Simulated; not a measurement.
# Tl4Ca2O7, r2SCAN: a self-consistent calculation at fixed positions

Program: an electronic-structure code (development build), plane waves with its own PAW datasets. The cell is a crystal's, with a point defect. It was generated, and needn't be a real material.

## Input

Lengths are in Å, energies in eV and positions fractional. Keys for the starting density, mixing and convergence are left out.

```yaml
crystal:
  lattice:
    - [3.18174, 0.010609, -0.007804]
    - [1.573288, -5.223954, -0.188598]
    - [0.02459, -0.351194, -10.60064]
  atoms:
    - { symbol: Tl, position: [0.377399, 0.270229, 0.920689] }
    - { symbol: Tl, position: [0.641085, 0.716693, 0.429225] }
    - { symbol: Tl, position: [0.652347, 0.721032, 0.072838] }
    - { symbol: Tl, position: [0.353075, 0.260046, 0.568971] }
    - { symbol: Ca, position: [0.111605, 0.790813, 0.748319] }
    - { symbol: Ca, position: [0.884169, 0.228033, 0.245793] }
    - { symbol: O, position: [0.254758, 0.425432, 0.376608] }
    - { symbol: O, position: [0.703467, 0.573518, 0.623939] }
    - { symbol: O, position: [0.280224, 0.43577, 0.133989] }
    - { symbol: O, position: [0.00248, 0.992852, 0.006984] }
    - { symbol: O, position: [0.991503, 0.993115, 0.502843] }
    - { symbol: O, position: [0.444229, 0.081563, 0.749369] }
    - { symbol: O, position: [0.550716, 0.922742, 0.251606] }
kpoints:
  mp_grid: { grid: [6, 4, 2], shift: [0.0, 0.0, 0.5] }
magnetization:
  spin_polarized: false
scf:
  occupations: { method: cold, width: 0.0568 }
  lower_state_search: "off"
hamiltonian:
  pseudopotentials: { kind: paw }
  xc: r2scan
basis:
  ecutwfc: 500
```

## Result

- Free energy: -53456.2340 eV per cell, -4112.0180 eV per atom (its zero depends on the PAW datasets)
- Energy extrapolated to zero smearing: -53456.2340 eV per cell
- Valence electrons: 114
- k-points at the start of the run: 24
- Spin: not polarised

Electrons near each atom are the smooth valence density's integral over a sphere (radii in Å: Tl 1.40, Ca 1.40, O 0.95). The spheres may overlap, only waves up to 11 Å⁻¹ are summed, and the values aren't ionic charges.

| Atom | Electrons |
|---|---|
| Tl 1 | 11.44 |
| Tl 2 | 11.45 |
| Tl 3 | 11.39 |
| Tl 4 | 11.47 |
| Ca 5 | 8.68 |
| Ca 6 | 8.80 |
| O 7 | 5.68 |
| O 8 | 5.67 |
| O 9 | 5.70 |
| O 10 | 5.67 |
| O 11 | 5.68 |
| O 12 | 5.78 |
| O 13 | 5.71 |

Long-wave Fourier components of the smooth valence density, as its integral over the cell times exp(-iG·r), in electrons:

| h k l | d, Å | Re | Im |
|---|---|---|---|
| 0 0 1 | 10.582 | -4.87 | -4.27 |
| 0 0 2 | 5.291 | 8.44 | -6.09 |
| 0 1 0 | 5.220 | 2.93 | -2.47 |
| 0 1 1 | 4.814 | 5.56 | 3.67 |
| 0 1 -1 | 4.559 | 0.72 | -6.47 |
| 0 1 2 | 3.850 | -1.00 | 4.55 |
| 0 1 -2 | 3.595 | -7.18 | -2.03 |
| 0 0 3 | 3.527 | 0.86 | -3.04 |
| 1 0 0 | 3.049 | -10.9 | -3.97 |
| 1 1 0 | 3.038 | -13.3 | 4.05 |
| 0 1 3 | 3.020 | 27.6 | 6.02 |
| 1 0 -1 | 2.942 | -9.61 | -1.40 |
| 1 1 1 | 2.939 | -5.81 | 5.48 |
| 1 0 1 | 2.918 | 10.3 | -2.68 |

This state isn't known to be the ground state.
